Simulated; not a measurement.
# Mn4O6Ag4, PBE: a self-consistent calculation at fixed positions

Program: an electronic-structure code (development build), plane waves with its own PAW datasets. The cell is a known structure type with other elements put in, at an estimated volume. It was generated, and needn't be a real material.

## Input

Lengths are in Å, energies in eV and positions fractional. Keys for the starting density, mixing and convergence are left out.

```yaml
crystal:
  lattice:
    - [0.0, 5.84884001, 0.0]
    - [5.84884001, 0.0, 0.0]
    - [2.9244205, 2.9244205, -5.30993676]
  atoms:
    - { symbol: Mn, position: [0.5, 0.5, 0.0], spin: 4.5 }
    - { symbol: Mn, position: [0.5, 0.0, 0.5], spin: 4.5 }
    - { symbol: Mn, position: [0.0, 0.5, 0.0], spin: -4.5 }
    - { symbol: Mn, position: [0.5, 0.5, 0.5], spin: -4.5 }
    - { symbol: O, position: [0.394, 0.144, 0.712] }
    - { symbol: O, position: [0.144, 0.394, 0.212] }
    - { symbol: O, position: [0.606, 0.856, 0.288] }
    - { symbol: O, position: [0.856, 0.606, 0.788] }
    - { symbol: Ag, position: [0.0, 0.0, 0.0] }
    - { symbol: Ag, position: [0.0, 0.5, 0.5] }
    - { symbol: Ag, position: [0.5, 0.0, 0.0] }
    - { symbol: Ag, position: [0.0, 0.0, 0.5] }
    - { symbol: O, position: [0.625, 0.375, 0.25] }
    - { symbol: O, position: [0.375, 0.625, 0.75] }
kpoints:
  mp_grid: { grid: [4, 4, 4], shift: [0.0, 0.0, 0.0] }
magnetization:
  spin_polarized: true
scf:
  occupations: { method: fermi_dirac }
hamiltonian:
  pseudopotentials: { kind: paw }
  xc: pbe
basis:
  ecutwfc: 420
```

## Result

- Free energy: -49358.1919 eV per cell, -3525.5851 eV per atom (its zero depends on the PAW datasets)
- Energy extrapolated to zero smearing: -49358.1133 eV per cell
- Valence electrons: 172
- k-points at the start of the run: 24
- Spin: collinear
- Total spin moment of the cell: about 0.0 μB

Electrons near each atom are the smooth valence density's integral over a sphere (radii in Å: Mn 1.40, O 0.95, Ag 1.40). The spheres may overlap, only waves up to 11 Å⁻¹ are summed, and the values aren't ionic charges. The spin moments are the program's own, from other spheres that don't overlap.

| Atom | Electrons | Spin moment, μB |
|---|---|---|
| Mn 1 | 15.27 | 2.56 |
| Mn 2 | 15.27 | 2.56 |
| Mn 3 | 15.27 | -2.56 |
| Mn 4 | 15.27 | -2.56 |
| O 5 | 5.77 | 0.00 |
| O 6 | 5.77 | 0.00 |
| O 7 | 5.77 | 0.00 |
| O 8 | 5.77 | 0.00 |
| Ag 9 | 18.13 | 0.00 |
| Ag 10 | 18.13 | 0.00 |
| Ag 11 | 18.13 | 0.00 |
| Ag 12 | 18.13 | 0.00 |
| O 13 | 5.74 | 0.00 |
| O 14 | 5.74 | 0.00 |

Long-wave Fourier components of the smooth valence density, as its integral over the cell times exp(-iG·r), in electrons:

| h k l | d, Å | Re | Im |
|---|---|---|---|
| 0 1 0 | 5.123 | -2.70 | 0.00 |
| 1 0 0 | 5.123 | -2.70 | 0.00 |
| 0 1 1 | 5.123 | -2.70 | 0.00 |
| 1 0 1 | 5.123 | 2.70 | 0.00 |
| 1 1 0 | 3.263 | -8.73 | 0.00 |
| 1 -1 1 | 3.263 | 8.71 | 0.00 |
| 1 -1 -1 | 3.263 | -8.71 | 0.00 |
| 1 1 2 | 3.263 | 8.73 | 0.00 |
| 0 1 2 | 3.029 | 6.39 | 0.00 |
| 0 1 -1 | 3.029 | 6.39 | 0.00 |
| 1 0 2 | 3.029 | 6.39 | 0.00 |
| 1 0 -1 | 3.029 | -6.39 | 0.00 |
| 0 2 1 | 2.924 | 25.8 | 0.00 |
| 2 0 1 | 2.924 | -25.8 | 0.00 |

This state isn't known to be the ground state.
